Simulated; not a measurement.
# La3Mg3Tl3, RPBE: a self-consistent calculation at fixed positions

Program: an electronic-structure code (development build), plane waves with its own PAW datasets. The cell is a known structure type with other elements put in, at an estimated volume, with no exact symmetry. It was generated, and needn't be a real material.

## Input

Lengths are in Å, energies in eV and positions fractional. Keys for the starting density, mixing and convergence are left out.

```yaml
crystal:
  lattice:
    - [7.80567956, -0.00803997, -0.02334156]
    - [-3.90980298, 6.75832721, 0.04463613]
    - [-0.01427563, 0.02328039, 4.73022698]
  atoms:
    - { symbol: La, position: [0.421898, 0.998772, 0.991247] }
    - { symbol: La, position: [0.579172, 0.573611, 0.004732] }
    - { symbol: La, position: [0.99752, 0.418884, 0.995149] }
    - { symbol: Mg, position: [0.761031, 0.002112, 0.500741] }
    - { symbol: Mg, position: [0.24003, 0.244827, 0.495564] }
    - { symbol: Mg, position: [0.003729, 0.756792, 0.500065] }
    - { symbol: Tl, position: [0.004969, 0.002782, 0.003794] }
    - { symbol: Tl, position: [0.665664, 0.334763, 0.516516] }
    - { symbol: Tl, position: [0.330976, 0.675425, 0.505718] }
kpoints:
  mp_grid: { grid: [3, 3, 4], shift: [0.5, 0.5, 0.5] }
magnetization:
  spin_polarized: false
scf:
  occupations: { method: fermi_dirac, width: 0.0216 }
  lower_state_search: "off"
hamiltonian:
  pseudopotentials: { kind: paw }
  xc: rpbe
basis:
  ecutwfc: 420
```

## Result

- Free energy: -58939.3627 eV per cell, -6548.8181 eV per atom (its zero depends on the PAW datasets)
- Energy extrapolated to zero smearing: -58939.3627 eV per cell
- Valence electrons: 102
- k-points at the start of the run: 18
- Spin: not polarised

Electrons near each atom are the smooth valence density's integral over a sphere (radii in Å: La 1.40, Mg 1.40, Tl 1.40). The spheres may overlap, only waves up to 11 Å⁻¹ are summed, and the values aren't ionic charges.

| Atom | Electrons |
|---|---|
| La 1 | 8.21 |
| La 2 | 8.19 |
| La 3 | 8.20 |
| Mg 4 | 8.89 |
| Mg 5 | 8.90 |
| Mg 6 | 8.90 |
| Tl 7 | 11.45 |
| Tl 8 | 11.50 |
| Tl 9 | 11.49 |

Long-wave Fourier components of the smooth valence density, as its integral over the cell times exp(-iG·r), in electrons:

| h k l | d, Å | Re | Im |
|---|---|---|---|
| 1 -1 0 | 6.764 | 2.51 | -0.62 |
| 0 1 0 | 6.754 | 3.49 | -0.27 |
| 1 0 0 | 6.753 | 3.68 | -0.51 |
| 0 0 1 | 4.730 | -14.2 | 1.36 |
| 1 -2 0 | 3.904 | 11.7 | 6.73 |
| 2 -1 0 | 3.903 | 12.6 | -3.85 |
| 1 1 0 | 3.897 | 13.1 | 3.81 |
| 1 -1 -1 | 3.895 | 4.52 | 1.52 |
| 0 1 1 | 3.892 | 4.76 | -1.02 |
| 1 0 -1 | 3.875 | 4.73 | 0.95 |
| 1 0 1 | 3.874 | 3.63 | -0.62 |
| 1 -1 1 | 3.858 | 5.59 | -1.79 |
| 0 1 -1 | 3.857 | 3.84 | -0.08 |
| 2 -2 0 | 3.382 | 3.36 | -0.21 |

This state isn't known to be the ground state.
